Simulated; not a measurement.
# Ca2Ni2N2, r2SCAN +U: a self-consistent calculation at fixed positions

Program: an electronic-structure code (development build), plane waves with its own PAW datasets. The cell matches entry 1005001 of the Crystallography Open Database, at 0.994 times its volume per atom.

## Input

Lengths are in Å, energies in eV and positions fractional. Keys for the starting density, mixing and convergence are left out.

```yaml
crystal:
  lattice:
    - [3.57416823, 0.0, 0.0]
    - [0.0, 3.57416823, 0.0]
    - [0.0, 0.0, 6.99642258]
  atoms:
    - { symbol: Ca, position: [0.0, 0.0, 0.25] }
    - { symbol: Ca, position: [0.0, 0.0, 0.75] }
    - { symbol: Ni, position: [0.5, 0.5, 0.0] }
    - { symbol: Ni, position: [0.5, 0.5, 0.5] }
    - { symbol: "N", position: [0.0, 0.5, 0.0] }
    - { symbol: "N", position: [0.5, 0.0, 0.5] }
kpoints:
  mp_grid: { grid: [5, 5, 3], shift: [0.5, 0.5, 0.5] }
magnetization:
  spin_polarized: false
scf:
  occupations: { method: fermi_dirac }
  lower_state_search: "off"
hamiltonian:
  pseudopotentials: { kind: paw }
  xc: r2scan
  hubbard:
    projectors: all-electron-ortho-atomic
    sites: [{ species: Ni, l: d, u_eff: 4.57 }]
basis:
  ecutwfc: 500
```

## Result

- Free energy: -16103.6916 eV per cell, -2683.9486 eV per atom (its zero depends on the PAW datasets)
- Energy extrapolated to zero smearing: -16103.6443 eV per cell
- Valence electrons: 66
- k-points at the start of the run: 12
- Spin: not polarised

Electrons near each atom are the smooth valence density's integral over a sphere (radii in Å: Ca 1.40, Ni 1.38, N 1.02). The spheres may overlap, only waves up to 11 Å⁻¹ are summed, and the values aren't ionic charges.

| Atom | Electrons |
|---|---|
| Ca 1 | 8.60 |
| Ca 2 | 8.60 |
| Ni 3 | 18.46 |
| Ni 4 | 18.46 |
| N 5 | 4.98 |
| N 6 | 4.98 |

Eigenvalues of the Hubbard occupation matrices (for one spin):

- Ni 3 3d: 0.79 0.84 0.86 0.98 0.98
- Ni 4 3d: 0.79 0.84 0.86 0.98 0.98

Long-wave Fourier components of the smooth valence density, as its integral over the cell times exp(-iG·r), in electrons:

| h k l | d, Å | Re | Im |
|---|---|---|---|
| 0 1 0 | 3.574 | -16.6 | 0.00 |
| 1 0 0 | 3.574 | -16.6 | 0.00 |
| 0 0 2 | 3.498 | 24.2 | 0.00 |
| 0 1 1 | 3.183 | -7.19 | 0.00 |
| 0 1 -1 | 3.183 | -7.19 | 0.00 |
| 1 0 1 | 3.183 | 7.19 | 0.00 |
| 1 0 -1 | 3.183 | 7.19 | 0.00 |
| 1 1 0 | 2.527 | 28.8 | 0.00 |
| 1 -1 0 | 2.527 | 28.8 | 0.00 |
| 0 1 2 | 2.500 | -34.1 | 0.00 |
| 0 1 -2 | 2.500 | -34.1 | 0.00 |
| 1 0 2 | 2.500 | -34.1 | 0.00 |
| 1 0 -2 | 2.500 | -34.1 | 0.00 |
| 1 1 2 | 2.049 | 9.71 | 0.00 |

This state isn't known to be the ground state.
